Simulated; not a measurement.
# Se2CrAgGd7, PBE: a self-consistent calculation at fixed positions

Program: an electronic-structure code (development build), plane waves with its own PAW datasets. The cell is a stack of two films. It was generated, and needn't be a real material.

## Input

Lengths are in Å, energies in eV and positions fractional. Keys for the starting density, mixing and convergence are left out.

```yaml
crystal:
  lattice:
    - [3.783721, 0.04831, 0.094808]
    - [-0.904274, 4.266166, 0.052499]
    - [0.544614, 0.386904, 20.905139]
  atoms:
    - { symbol: Se, position: [0.151352, 0.2444, 0.205139] }
    - { symbol: Cr, position: [0.881736, 0.550658, 0.140827] }
    - { symbol: Ag, position: [0.475818, 0.814098, 0.060887] }
    - { symbol: Se, position: [0.216607, 0.225055, 0.104591] }
    - { symbol: Gd, position: [0.931573, 0.749744, 0.313516] }
    - { symbol: Gd, position: [0.433337, 0.24125, 0.417596] }
    - { symbol: Gd, position: [0.904203, 0.735505, 0.525026] }
    - { symbol: Gd, position: [0.363896, 0.251277, 0.640546] }
    - { symbol: Gd, position: [0.935265, 0.772108, 0.747434] }
    - { symbol: Gd, position: [0.444653, 0.193169, 0.842595] }
    - { symbol: Gd, position: [0.959341, 0.739499, 0.946602] }
kpoints:
  mp_grid: { grid: [5, 4, 1], shift: [0.0, 0.0, 0.5] }
magnetization:
  spin_polarized: false
scf:
  occupations: { method: fermi_dirac }
  lower_state_search: "off"
hamiltonian:
  pseudopotentials: { kind: paw }
  xc: pbe
basis:
  ecutwfc: 420
```

## Result

- Free energy: -87178.3818 eV per cell, -7925.3074 eV per atom (its zero depends on the PAW datasets)
- Energy extrapolated to zero smearing: -87175.3566 eV per cell
- Valence electrons: 191
- k-points at the start of the run: 11
- Spin: not polarised

Electrons near each atom are the smooth valence density's integral over a sphere (radii in Å: Se 1.40, Cr 1.40, Ag 1.40, Gd 1.40). The spheres may overlap, only waves up to 11 Å⁻¹ are summed, and the values aren't ionic charges.

| Atom | Electrons |
|---|---|
| Se 1 | 15.42 |
| Cr 2 | 13.52 |
| Ag 3 | 18.26 |
| Se 4 | 15.63 |
| Gd 5 | 15.80 |
| Gd 6 | 15.84 |
| Gd 7 | 15.81 |
| Gd 8 | 15.82 |
| Gd 9 | 15.88 |
| Gd 10 | 15.89 |
| Gd 11 | 15.82 |

Long-wave Fourier components of the smooth valence density, as its integral over the cell times exp(-iG·r), in electrons:

| h k l | d, Å | Re | Im |
|---|---|---|---|
| 0 0 1 | 20.875 | 18.3 | -12.9 |
| 0 0 2 | 10.438 | 0.67 | -18.4 |
| 0 0 3 | 6.958 | -13.0 | -20.8 |
| 0 0 4 | 5.219 | -17.8 | -6.29 |
| 0 1 0 | 4.275 | 2.82 | 5.84 |
| 0 1 1 | 4.218 | -2.72 | 18.0 |
| 0 0 5 | 4.175 | -13.9 | 4.72 |
| 0 1 -1 | 4.160 | 8.35 | -0.49 |
| 0 1 2 | 4.006 | -7.89 | 26.8 |
| 0 1 -2 | 3.908 | 10.7 | 9.26 |
| 1 0 0 | 3.707 | 16.9 | -15.3 |
| 0 1 3 | 3.702 | 4.45 | 20.1 |
| 1 0 1 | 3.686 | -5.20 | -20.6 |
| 1 0 -1 | 3.614 | 7.02 | 5.15 |

This state isn't known to be the ground state.
